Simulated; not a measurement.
# Sr2Be2O8, a composed functional: a self-consistent calculation at fixed positions

Program: an electronic-structure code (development build), plane waves with its own PAW datasets. The cell is a known structure type with other elements put in, at an estimated volume. It was generated, and needn't be a real material.

## Input

Lengths are in Å, energies in eV and positions fractional. Keys for the starting density, mixing and convergence are left out.

```yaml
crystal:
  lattice:
    - [0.0, 5.204641, 0.0]
    - [5.204641, 0.0, 0.0]
    - [2.60232, 2.60232, -5.800598]
  atoms:
    - { symbol: Sr, position: [0.875, 0.625, 0.75] }
    - { symbol: Sr, position: [0.125, 0.375, 0.25] }
    - { symbol: Be, position: [0.375, 0.125, 0.75] }
    - { symbol: Be, position: [0.625, 0.875, 0.25] }
    - { symbol: O, position: [0.1579, 0.2806, 0.9134] }
    - { symbol: O, position: [0.7806, 0.9287, 0.4134] }
    - { symbol: O, position: [0.4287, 0.806, 0.9134] }
    - { symbol: O, position: [0.306, 0.6579, 0.4134] }
    - { symbol: O, position: [0.8421, 0.7194, 0.0866] }
    - { symbol: O, position: [0.2194, 0.0713, 0.5866] }
    - { symbol: O, position: [0.5713, 0.194, 0.0866] }
    - { symbol: O, position: [0.694, 0.3421, 0.5866] }
kpoints:
  mp_grid: { grid: [4, 4, 3], shift: [0.5, 0.5, 0.0] }
magnetization:
  spin_polarized: false
scf:
  occupations: { method: fermi_dirac, width: 0.0254 }
  lower_state_search: "off"
hamiltonian:
  pseudopotentials: { kind: paw }
  xc: { exchange: r2scan, correlation: pbe }
basis:
  ecutwfc: 500
```

## Result

- Free energy: -11834.6715 eV per cell, -986.2226 eV per atom (its zero depends on the PAW datasets)
- Energy extrapolated to zero smearing: -11834.6530 eV per cell
- Valence electrons: 72
- k-points at the start of the run: 24
- Spin: not polarised

Electrons near each atom are the smooth valence density's integral over a sphere (radii in Å: Sr 1.40, Be 1.31, O 0.95). The spheres may overlap, only waves up to 11 Å⁻¹ are summed, and the values aren't ionic charges.

| Atom | Electrons |
|---|---|
| Sr 1 | 8.13 |
| Sr 2 | 8.13 |
| Be 3 | 3.53 |
| Be 4 | 3.53 |
| O 5 | 5.44 |
| O 6 | 5.44 |
| O 7 | 5.44 |
| O 8 | 5.44 |
| O 9 | 5.44 |
| O 10 | 5.44 |
| O 11 | 5.44 |
| O 12 | 5.44 |

Long-wave Fourier components of the smooth valence density, as its integral over the cell times exp(-iG·r), in electrons:

| h k l | d, Å | Re | Im |
|---|---|---|---|
| 0 1 0 | 4.749 | -2.88 | 0.00 |
| 0 1 1 | 4.749 | -2.88 | 0.00 |
| 1 0 0 | 4.749 | 2.88 | 0.00 |
| 1 0 1 | 4.749 | -2.88 | 0.00 |
| 1 1 0 | 3.108 | -11.8 | 0.00 |
| 1 1 2 | 3.108 | 11.8 | 0.00 |
| 1 -1 1 | 3.108 | 11.8 | 0.00 |
| 1 -1 -1 | 3.108 | -11.8 | 0.00 |
| 0 1 2 | 3.104 | -1.52 | 0.00 |
| 0 1 -1 | 3.104 | -1.52 | 0.00 |
| 1 0 2 | 3.104 | 1.52 | 0.00 |
| 1 0 -1 | 3.104 | -1.52 | 0.00 |
| 0 0 2 | 2.900 | 6.20 | 0.00 |
| 0 2 1 | 2.602 | -9.25 | 0.00 |

This state isn't known to be the ground state.
